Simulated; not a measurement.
# Eu2As2Mn2F2, PBE: a self-consistent calculation at fixed positions

Program: an electronic-structure code (development build), plane waves with its own PAW datasets. The cell is disordered. It was generated, and needn't be a real material.

## Input

Lengths are in Å, energies in eV and positions fractional. Keys for the starting density, mixing and convergence are left out.

```yaml
crystal:
  lattice:
    - [6.063365, 0.901189, 0.501644]
    - [-0.113831, 6.054629, 0.040625]
    - [0.491308, 0.533539, 4.664247]
  atoms:
    - { symbol: Eu, position: [0.581666, 0.266733, 0.114005] }
    - { symbol: Eu, position: [0.384396, 0.790103, 0.772339] }
    - { symbol: As, position: [0.893372, 0.747278, 0.677857] }
    - { symbol: As, position: [0.197806, 0.381157, 0.613491] }
    - { symbol: Mn, position: [0.008945, 0.504355, 0.146675] }
    - { symbol: Mn, position: [0.112061, 0.047845, 0.3042] }
    - { symbol: F, position: [0.788191, 0.853127, 0.12202] }
    - { symbol: F, position: [0.568955, 0.68498, 0.240333] }
kpoints:
  mp_grid: { grid: [3, 3, 4], shift: [0.0, 0.0, 0.0] }
magnetization:
  spin_polarized: false
scf:
  occupations: { method: fermi_dirac }
  lower_state_search: "off"
hamiltonian:
  pseudopotentials: { kind: paw }
  xc: pbe
basis:
  ecutwfc: 420
```

## Result

- Free energy: -36643.0324 eV per cell, -4580.3790 eV per atom (its zero depends on the PAW datasets)
- Energy extrapolated to zero smearing: -36642.0721 eV per cell
- Valence electrons: 108
- k-points at the start of the run: 19
- Spin: not polarised

Electrons near each atom are the smooth valence density's integral over a sphere (radii in Å: Eu 1.40, As 1.40, Mn 1.40, F 0.96). The spheres may overlap, only waves up to 11 Å⁻¹ are summed, and the values aren't ionic charges.

| Atom | Electrons |
|---|---|
| Eu 1 | 14.66 |
| Eu 2 | 14.71 |
| As 3 | 13.94 |
| As 4 | 13.94 |
| Mn 5 | 14.15 |
| Mn 6 | 14.05 |
| F 7 | 6.68 |
| F 8 | 6.69 |

Long-wave Fourier components of the smooth valence density, as its integral over the cell times exp(-iG·r), in electrons:

| h k l | d, Å | Re | Im |
|---|---|---|---|
| 1 0 0 | 5.991 | 11.1 | -7.34 |
| 0 1 0 | 5.979 | -7.25 | 11.6 |
| 0 0 1 | 4.604 | 4.92 | -9.17 |
| 1 1 0 | 4.481 | -15.4 | 3.34 |
| 1 0 1 | 4.035 | 0.13 | 10.3 |
| 1 -1 0 | 4.021 | 6.62 | -0.64 |
| 0 1 1 | 3.827 | -20.6 | -4.50 |
| 1 1 1 | 3.615 | -2.23 | -1.56 |
| 0 1 -1 | 3.492 | 14.5 | 2.38 |
| 1 0 -1 | 3.359 | -19.7 | 18.1 |
| 1 -1 1 | 3.126 | -24.6 | -11.8 |
| 2 0 0 | 2.996 | 11.0 | -8.00 |
| 0 2 0 | 2.989 | -13.4 | 11.1 |
| 1 -1 -1 | 2.939 | -7.15 | -0.46 |

This state isn't known to be the ground state.
